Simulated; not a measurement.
# Mn4Au2, r2SCAN: a self-consistent calculation at fixed positions

Program: an electronic-structure code (development build), plane waves with its own PAW datasets. The cell is strained, with displaced atoms. It was generated, and needn't be a real material.

## Input

Lengths are in Å, energies in eV and positions fractional. Keys for the starting density, mixing and convergence are left out.

```yaml
crystal:
  lattice:
    - [0.012514, 6.8173, -0.081628]
    - [3.339101, 0.006257, -0.0345]
    - [1.71694, 1.759814, -4.320061]
  atoms:
    - { symbol: Mn, position: [0.180601, 0.332565, 0.361786] }
    - { symbol: Mn, position: [0.691494, 0.327906, 0.329594] }
    - { symbol: Mn, position: [0.344332, 0.70789, 0.705519] }
    - { symbol: Mn, position: [0.862569, 0.694082, 0.656259] }
    - { symbol: Au, position: [0.006326, 0.981385, 0.011255] }
    - { symbol: Au, position: [0.512687, 0.060486, 0.999241] }
kpoints:
  mp_grid: { grid: [3, 6, 4], shift: [0.0, 0.0, 0.5] }
magnetization:
  spin_polarized: false
scf:
  occupations: { method: fermi_dirac }
  lower_state_search: "off"
hamiltonian:
  pseudopotentials: { kind: paw }
  xc: r2scan
basis:
  ecutwfc: 500
```

## Result

- Free energy: -41935.2724 eV per cell, -6989.2121 eV per atom (its zero depends on the PAW datasets)
- Energy extrapolated to zero smearing: -41935.0779 eV per cell
- Valence electrons: 98
- k-points at the start of the run: 36
- Spin: not polarised

Electrons near each atom are the smooth valence density's integral over a sphere (radii in Å: Mn 1.40, Au 1.40). The spheres may overlap, only waves up to 11 Å⁻¹ are summed, and the values aren't ionic charges.

| Atom | Electrons |
|---|---|
| Mn 1 | 14.23 |
| Mn 2 | 14.21 |
| Mn 3 | 14.24 |
| Mn 4 | 14.24 |
| Au 5 | 17.97 |
| Au 6 | 17.91 |

Long-wave Fourier components of the smooth valence density, as its integral over the cell times exp(-iG·r), in electrons:

| h k l | d, Å | Re | Im |
|---|---|---|---|
| 1 0 0 | 6.281 | 2.14 | 0.09 |
| 1 0 1 | 4.429 | -0.24 | -1.27 |
| 0 0 1 | 4.281 | 5.46 | 0.90 |
| 2 0 1 | 3.193 | 3.72 | 3.40 |
| 2 0 0 | 3.140 | 3.78 | 2.20 |
| 0 1 1 | 3.132 | -1.43 | 0.90 |
| 0 1 0 | 3.089 | 6.57 | -1.45 |
| 1 0 -1 | 3.031 | -6.27 | 0.83 |
| 1 1 1 | 2.972 | 5.37 | 4.38 |
| 1 -1 0 | 2.946 | -2.13 | -5.80 |
| 1 -1 -1 | 2.660 | -0.64 | -2.03 |
| 1 1 0 | 2.626 | 1.08 | 5.24 |
| 2 1 1 | 2.389 | 48.6 | -19.4 |
| 2 -1 0 | 2.381 | 51.9 | -4.96 |

This state isn't known to be the ground state.
